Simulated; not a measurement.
# Sn4Ca4Y4, PBE: a self-consistent calculation at fixed positions

Program: an electronic-structure code (development build), plane waves with its own PAW datasets. The cell is a known structure type with other elements put in, then strained and with its atoms displaced. It was generated, and needn't be a real material.

## Input

Lengths are in Å, energies in eV and positions fractional. Keys for the starting density, mixing and convergence are left out.

```yaml
crystal:
  lattice:
    - [8.325562, -0.042988, 0.203854]
    - [-0.026382, 5.070623, 0.104433]
    - [0.234453, 0.195711, 9.388768]
  atoms:
    - { symbol: Sn, position: [0.278642, 0.241665, 0.375752] }
    - { symbol: Sn, position: [0.221719, 0.715113, 0.909582] }
    - { symbol: Sn, position: [0.796038, 0.211777, 0.097918] }
    - { symbol: Sn, position: [0.743081, 0.774419, 0.624091] }
    - { symbol: Ca, position: [0.188233, 0.232039, 0.089658] }
    - { symbol: Ca, position: [0.371565, 0.725491, 0.55185] }
    - { symbol: Ca, position: [0.625443, 0.268818, 0.415283] }
    - { symbol: Ca, position: [0.871685, 0.822978, 0.902187] }
    - { symbol: "Y", position: [0.021634, 0.261687, 0.658843] }
    - { symbol: "Y", position: [0.48925, 0.762567, 0.167737] }
    - { symbol: "Y", position: [0.517725, 0.255097, 0.794206] }
    - { symbol: "Y", position: [0.963364, 0.829504, 0.330081] }
kpoints:
  mp_grid: { grid: [2, 4, 2], shift: [0.0, 0.0, 0.5] }
magnetization:
  spin_polarized: false
scf:
  occupations: { method: fermi_dirac }
  lower_state_search: "off"
hamiltonian:
  pseudopotentials: { kind: paw }
  xc: pbe
basis:
  ecutwfc: 420
```

## Result

- Free energy: -46762.7691 eV per cell, -3896.8974 eV per atom (its zero depends on the PAW datasets)
- Energy extrapolated to zero smearing: -46762.5397 eV per cell
- Valence electrons: 140
- k-points at the start of the run: 8
- Spin: not polarised

Electrons near each atom are the smooth valence density's integral over a sphere (radii in Å: Sn 1.40, Ca 1.40, Y 1.40). The spheres may overlap, only waves up to 11 Å⁻¹ are summed, and the values aren't ionic charges.

| Atom | Electrons |
|---|---|
| Sn 1 | 12.38 |
| Sn 2 | 12.29 |
| Sn 3 | 12.29 |
| Sn 4 | 12.33 |
| Ca 5 | 8.54 |
| Ca 6 | 8.47 |
| Ca 7 | 8.49 |
| Ca 8 | 8.57 |
| Y 9 | 8.70 |
| Y 10 | 8.71 |
| Y 11 | 8.69 |
| Y 12 | 8.72 |

Long-wave Fourier components of the smooth valence density, as its integral over the cell times exp(-iG·r), in electrons:

| h k l | d, Å | Re | Im |
|---|---|---|---|
| 0 0 1 | 9.374 | -0.75 | -1.30 |
| 1 0 0 | 8.317 | -0.11 | -0.75 |
| 1 0 1 | 6.381 | 3.76 | 0.08 |
| 1 0 -1 | 6.073 | 14.0 | -4.24 |
| 0 1 0 | 5.067 | 8.49 | -1.86 |
| 0 0 2 | 4.687 | 6.30 | -1.09 |
| 0 1 1 | 4.538 | -12.5 | -3.35 |
| 0 1 -1 | 4.382 | 17.4 | 6.22 |
| 1 -1 0 | 4.350 | 9.65 | 7.13 |
| 1 1 0 | 4.305 | 3.48 | 9.55 |
| 1 0 2 | 4.173 | 19.4 | -4.60 |
| 2 0 0 | 4.159 | -17.2 | 7.56 |
| 1 1 1 | 4.006 | 8.14 | 1.03 |
| 1 0 -2 | 3.999 | -16.5 | -4.52 |

This state isn't known to be the ground state.
